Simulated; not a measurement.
# P2Sr3O8Si, r2SCAN: a self-consistent calculation at fixed positions

Program: an electronic-structure code (development build), plane waves with its own PAW datasets. The cell is a crystal's, with a point defect. It was generated, and needn't be a real material.

## Input

Lengths are in Å, energies in eV and positions fractional. Keys for the starting density, mixing and convergence are left out.

```yaml
crystal:
  lattice:
    - [1.918326, -5.057423, -0.215404]
    - [1.825557, -2.361522, -4.652073]
    - [7.072894, 0.016521, 0.159536]
  atoms:
    - { symbol: P, position: [0.590021, 0.575154, 0.238888] }
    - { symbol: P, position: [0.416977, 0.40532, 0.766712] }
    - { symbol: Sr, position: [0.012347, 0.983848, 0.979487] }
    - { symbol: O, position: [0.740266, 0.236605, 0.306652] }
    - { symbol: O, position: [0.719049, 0.725081, 0.306837] }
    - { symbol: O, position: [0.255456, 0.716289, 0.305156] }
    - { symbol: O, position: [0.279176, 0.763911, 0.697488] }
    - { symbol: O, position: [0.770447, 0.271327, 0.668658] }
    - { symbol: O, position: [0.240932, 0.303769, 0.699056] }
    - { symbol: O, position: [0.632195, 0.66651, 0.002001] }
    - { symbol: O, position: [0.335563, 0.328855, 0.005154] }
    - { symbol: Sr, position: [0.799527, 0.783506, 0.606586] }
    - { symbol: Sr, position: [0.197296, 0.19314, 0.362742] }
    - { symbol: Si, position: [0.472159, 0.436658, 0.494649] }
kpoints:
  mp_grid: { grid: [4, 4, 3], shift: [0.5, 0.5, 0.0] }
magnetization:
  spin_polarized: false
scf:
  occupations: { method: fermi_dirac }
  lower_state_search: "off"
hamiltonian:
  pseudopotentials: { kind: paw }
  xc: r2scan
total_charge: 1
basis:
  ecutwfc: 500
```

## Result

- Free energy: -17383.2311 eV per cell, -1241.6594 eV per atom (its zero depends on the PAW datasets)
- Energy extrapolated to zero smearing: -17383.1777 eV per cell
- Valence electrons: 91
- k-points at the start of the run: 24
- Spin: not polarised

Electrons near each atom are the smooth valence density's integral over a sphere (radii in Å: P 1.39, Sr 1.40, O 0.95, Si 1.40). The spheres may overlap, only waves up to 11 Å⁻¹ are summed, and the values aren't ionic charges.

| Atom | Electrons |
|---|---|
| P 1 | 10.48 |
| P 2 | 9.39 |
| Sr 3 | 8.08 |
| O 4 | 6.05 |
| O 5 | 5.90 |
| O 6 | 6.08 |
| O 7 | 5.86 |
| O 8 | 5.93 |
| O 9 | 5.96 |
| O 10 | 5.86 |
| O 11 | 5.86 |
| Sr 12 | 8.09 |
| Sr 13 | 8.13 |
| Si 14 | 6.78 |

Long-wave Fourier components of the smooth valence density, as its integral over the cell times exp(-iG·r), in electrons:

| h k l | d, Å | Re | Im |
|---|---|---|---|
| 0 0 1 | 6.549 | -6.76 | -0.69 |
| 1 1 1 | 4.574 | -5.25 | 0.04 |
| 0 1 0 | 4.565 | -5.55 | 0.13 |
| 1 1 0 | 4.459 | 6.75 | -1.60 |
| 1 0 0 | 4.404 | -4.22 | -1.37 |
| 1 0 1 | 4.113 | 3.86 | -0.71 |
| 0 1 1 | 4.040 | 4.65 | 0.74 |
| 0 1 -1 | 3.507 | -2.36 | 0.89 |
| 1 0 -1 | 3.321 | -5.66 | -4.24 |
| 1 1 2 | 3.298 | -1.46 | 3.10 |
| 0 0 2 | 3.275 | -8.18 | 0.57 |
| 1 1 -1 | 3.172 | 7.93 | -0.47 |
| 1 0 2 | 2.971 | 5.75 | 2.44 |
| 0 1 2 | 2.873 | 5.33 | 2.70 |

This state isn't known to be the ground state.
